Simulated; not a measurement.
# Tl3Gd3Pd3, r2SCAN: a self-consistent calculation at fixed positions

Program: an electronic-structure code (development build), plane waves with its own PAW datasets. The cell is a crystal's, with a point defect. It was generated, and needn't be a real material.

## Input

Lengths are in Å, energies in eV and positions fractional. Keys for the starting density, mixing and convergence are left out.

```yaml
crystal:
  lattice:
    - [4.127793, 6.749195, 0.134255]
    - [-4.130996, 6.751044, 0.251025]
    - [-0.057242, 0.109044, 3.843492]
  atoms:
    - { symbol: Tl, position: [0.228909, 0.756374, 0.038269] }
    - { symbol: Gd, position: [0.751475, 0.997099, 0.993958] }
    - { symbol: Tl, position: [0.989653, 0.238171, 0.996571] }
    - { symbol: Pd, position: [0.993987, 0.993077, 0.469995] }
    - { symbol: Pd, position: [0.343757, 0.329356, 0.976908] }
    - { symbol: Pd, position: [0.683448, 0.66219, 0.964745] }
    - { symbol: Gd, position: [0.568137, 0.410475, 0.50316] }
    - { symbol: Tl, position: [0.424121, 0.984132, 0.513603] }
    - { symbol: Gd, position: [0.972171, 0.594524, 0.541754] }
kpoints:
  mp_grid: { grid: [3, 3, 5], shift: [0.0, 0.5, 0.5] }
magnetization:
  spin_polarized: false
scf:
  occupations: { method: fermi_dirac, width: 0.0336 }
  lower_state_search: standard
hamiltonian:
  pseudopotentials: { kind: paw }
  xc: r2scan
basis:
  ecutwfc: 500
```

## Result

- Free energy: -83351.4331 eV per cell, -9261.2703 eV per atom (its zero depends on the PAW datasets)
- Energy extrapolated to zero smearing: -83351.4139 eV per cell
- Valence electrons: 147
- k-points at the start of the run: 23
- Spin: not polarised

Electrons near each atom are the smooth valence density's integral over a sphere (radii in Å: Tl 1.40, Gd 1.40, Pd 1.40). The spheres may overlap, only waves up to 11 Å⁻¹ are summed, and the values aren't ionic charges.

| Atom | Electrons |
|---|---|
| Tl 1 | 11.41 |
| Gd 2 | 16.04 |
| Tl 3 | 11.43 |
| Pd 4 | 17.58 |
| Pd 5 | 17.27 |
| Pd 6 | 17.35 |
| Gd 7 | 15.87 |
| Tl 8 | 11.28 |
| Gd 9 | 15.91 |

Long-wave Fourier components of the smooth valence density, as the integral over the cell of the density times exp(-iG·r), in electrons:

| h k l | d, Å | Re | Im |
|---|---|---|---|
| 1 0 0 | 7.044 | 4.72 | 11.5 |
| 0 1 0 | 7.039 | 1.83 | 2.14 |
| 1 1 0 | 6.742 | 3.86 | 10.4 |
| 1 -1 0 | 4.128 | 23.3 | -6.02 |
| 2 1 0 | 3.949 | 12.1 | -5.21 |
| 1 2 0 | 3.946 | 22.3 | -3.99 |
| 0 0 1 | 3.838 | 9.87 | 5.30 |
| 2 0 0 | 3.522 | 11.2 | 4.45 |
| 0 2 0 | 3.519 | 13.3 | 1.62 |
| 0 1 1 | 3.449 | -1.67 | -8.41 |
| 1 1 1 | 3.420 | -11.8 | -7.25 |
| 1 0 1 | 3.377 | -12.8 | -0.70 |
| 2 2 0 | 3.371 | 11.4 | 4.36 |
| 1 0 -1 | 3.363 | -5.73 | 4.24 |

This state isn't known to be the ground state. Spin polarisation was switched off, and a magnetic state may lie much lower.
